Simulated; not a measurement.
# Ca3S7Ag2, r2SCAN: a self-consistent calculation at fixed positions

Program: an electronic-structure code (development build), plane waves with its own PAW datasets. The cell is a known structure type with other elements put in, at an estimated volume. It was generated, and needn't be a real material.

## Input

Lengths are in Å, energies in eV and positions fractional. Keys for the starting density, mixing and convergence are left out.

```yaml
crystal:
  lattice:
    - [2.993347, 5.184621, 0.0]
    - [-2.993347, 5.184621, 0.0]
    - [0.0, -3.456414, 9.522116]
  atoms:
    - { symbol: Ca, position: [0.1429, 0.1429, 0.4287] }
    - { symbol: Ca, position: [0.8571, 0.8571, 0.5713] }
    - { symbol: S, position: [0.581, 0.581, 0.254] }
    - { symbol: S, position: [0.092, 0.581, 0.254] }
    - { symbol: S, position: [0.581, 0.092, 0.254] }
    - { symbol: S, position: [0.908, 0.419, 0.746] }
    - { symbol: S, position: [0.419, 0.419, 0.746] }
    - { symbol: S, position: [0.419, 0.908, 0.746] }
    - { symbol: S, position: [0.5, 0.5, 0.5] }
    - { symbol: Ca, position: [0.0, 0.0, 0.0] }
    - { symbol: Ag, position: [0.3356, 0.3356, 0.0068] }
    - { symbol: Ag, position: [0.6644, 0.6644, 0.9932] }
kpoints:
  mp_grid: { grid: [4, 4, 2], shift: [0.0, 0.0, 0.5] }
magnetization:
  spin_polarized: false
scf:
  occupations: { method: fermi_dirac }
  lower_state_search: "off"
hamiltonian:
  pseudopotentials: { kind: paw }
  xc: r2scan
basis:
  ecutwfc: 500
```

## Result

- Free energy: -27014.6090 eV per cell, -2251.2174 eV per atom (its zero depends on the PAW datasets)
- Energy extrapolated to zero smearing: -27014.5129 eV per cell
- Valence electrons: 110
- k-points at the start of the run: 10
- Spin: not polarised

Electrons near each atom are the smooth valence density's integral over a sphere (radii in Å: Ca 1.40, S 1.32, Ag 1.40). The spheres may overlap, only waves up to 11 Å⁻¹ are summed, and the values aren't ionic charges.

| Atom | Electrons |
|---|---|
| Ca 1 | 8.19 |
| Ca 2 | 8.19 |
| S 3 | 5.04 |
| S 4 | 5.03 |
| S 5 | 5.03 |
| S 6 | 5.03 |
| S 7 | 5.04 |
| S 8 | 5.03 |
| S 9 | 5.06 |
| Ca 10 | 8.16 |
| Ag 11 | 17.85 |
| Ag 12 | 17.85 |

Long-wave Fourier components of the smooth valence density, as its integral over the cell times exp(-iG·r), in electrons:

| h k l | d, Å | Re | Im |
|---|---|---|---|
| 0 0 1 | 9.522 | 22.5 | 0.00 |
| 0 1 0 | 5.101 | -12.6 | 0.00 |
| 1 0 0 | 5.101 | -12.6 | 0.00 |
| 1 1 -1 | 5.101 | -12.6 | 0.00 |
| 0 1 -1 | 4.873 | -10.5 | 0.00 |
| 1 0 -1 | 4.873 | -10.5 | 0.00 |
| 1 1 0 | 4.873 | -10.5 | 0.00 |
| 0 0 2 | 4.761 | 26.3 | 0.00 |
| 0 1 1 | 4.196 | -14.6 | 0.00 |
| 1 0 1 | 4.196 | -14.6 | 0.00 |
| 1 1 -2 | 4.196 | -14.6 | 0.00 |
| 0 1 -2 | 3.839 | -6.17 | 0.00 |
| 1 0 -2 | 3.839 | -6.17 | 0.00 |
| 1 1 1 | 3.839 | -6.17 | 0.00 |

This state isn't known to be the ground state.
